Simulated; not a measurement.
# O6Ba2B2Ca, r2SCAN: a self-consistent calculation at fixed positions

Program: an electronic-structure code (development build), plane waves with its own PAW datasets. The cell is strained, with displaced atoms. It was generated, and needn't be a real material.

## Input

Lengths are in Å, energies in eV and positions fractional. Keys for the starting density, mixing and convergence are left out.

```yaml
crystal:
  lattice:
    - [-0.025112, 5.394265, -0.098558]
    - [4.828607, -2.719406, 0.051365]
    - [-1.577297, 2.809259, -5.68319]
  atoms:
    - { symbol: O, position: [0.273209, 0.391024, 0.839944] }
    - { symbol: O, position: [0.707384, 0.622718, 0.192136] }
    - { symbol: Ba, position: [0.24772, 0.749948, 0.296144] }
    - { symbol: Ba, position: [0.827078, 0.282509, 0.669026] }
    - { symbol: O, position: [0.311113, 0.783071, 0.712119] }
    - { symbol: O, position: [0.228315, 0.252371, 0.30598] }
    - { symbol: O, position: [0.67897, 0.216822, 0.288645] }
    - { symbol: O, position: [0.732431, 0.759171, 0.722877] }
    - { symbol: B, position: [0.430829, 0.626751, 0.766388] }
    - { symbol: B, position: [0.567533, 0.394845, 0.259491] }
    - { symbol: Ca, position: [0.001513, 0.99554, 0.982969] }
kpoints:
  mp_grid: { grid: [4, 4, 3], shift: [0.0, 0.5, 0.0] }
magnetization:
  spin_polarized: false
scf:
  occupations: { method: fermi_dirac }
  lower_state_search: "off"
hamiltonian:
  pseudopotentials: { kind: paw }
  xc: r2scan
basis:
  ecutwfc: 500
```

## Result

- Free energy: -17492.1138 eV per cell, -1590.1922 eV per atom (its zero depends on the PAW datasets)
- Energy extrapolated to zero smearing: -17492.1138 eV per cell
- Valence electrons: 72
- k-points at the start of the run: 24
- Spin: not polarised

Electrons near each atom are the smooth valence density's integral over a sphere (radii in Å: O 0.95, Ba 1.40, B 1.15, Ca 1.40). The spheres may overlap, only waves up to 11 Å⁻¹ are summed, and the values aren't ionic charges.

| Atom | Electrons |
|---|---|
| O 1 | 5.95 |
| O 2 | 5.99 |
| Ba 3 | 7.44 |
| Ba 4 | 7.45 |
| O 5 | 5.81 |
| O 6 | 5.82 |
| O 7 | 5.83 |
| O 8 | 5.92 |
| B 9 | 5.23 |
| B 10 | 4.97 |
| Ca 11 | 8.70 |

Long-wave Fourier components of the smooth valence density, as the integral over the cell of the density times exp(-iG·r), in electrons:

| h k l | d, Å | Re | Im |
|---|---|---|---|
| 0 0 1 | 5.630 | 2.09 | 0.02 |
| 0 1 0 | 4.640 | -2.32 | 0.84 |
| 1 -1 1 | 4.584 | 2.63 | 0.24 |
| 1 0 0 | 4.474 | 0.39 | -1.03 |
| 0 1 -1 | 4.171 | 9.86 | 1.50 |
| 1 0 1 | 4.160 | 6.13 | 1.54 |
| 1 -1 0 | 4.073 | 6.35 | 3.50 |
| 1 -1 2 | 3.194 | 2.81 | 3.01 |
| 0 1 1 | 3.186 | -4.78 | 1.94 |
| 1 0 -1 | 3.083 | 2.73 | -2.47 |
| 0 0 2 | 2.815 | -21.6 | 3.04 |
| 1 0 2 | 2.788 | 21.7 | -0.65 |
| 1 -2 1 | 2.770 | 7.83 | 1.19 |
| 0 1 -2 | 2.756 | 0.42 | -3.08 |

This state isn't known to be the ground state.
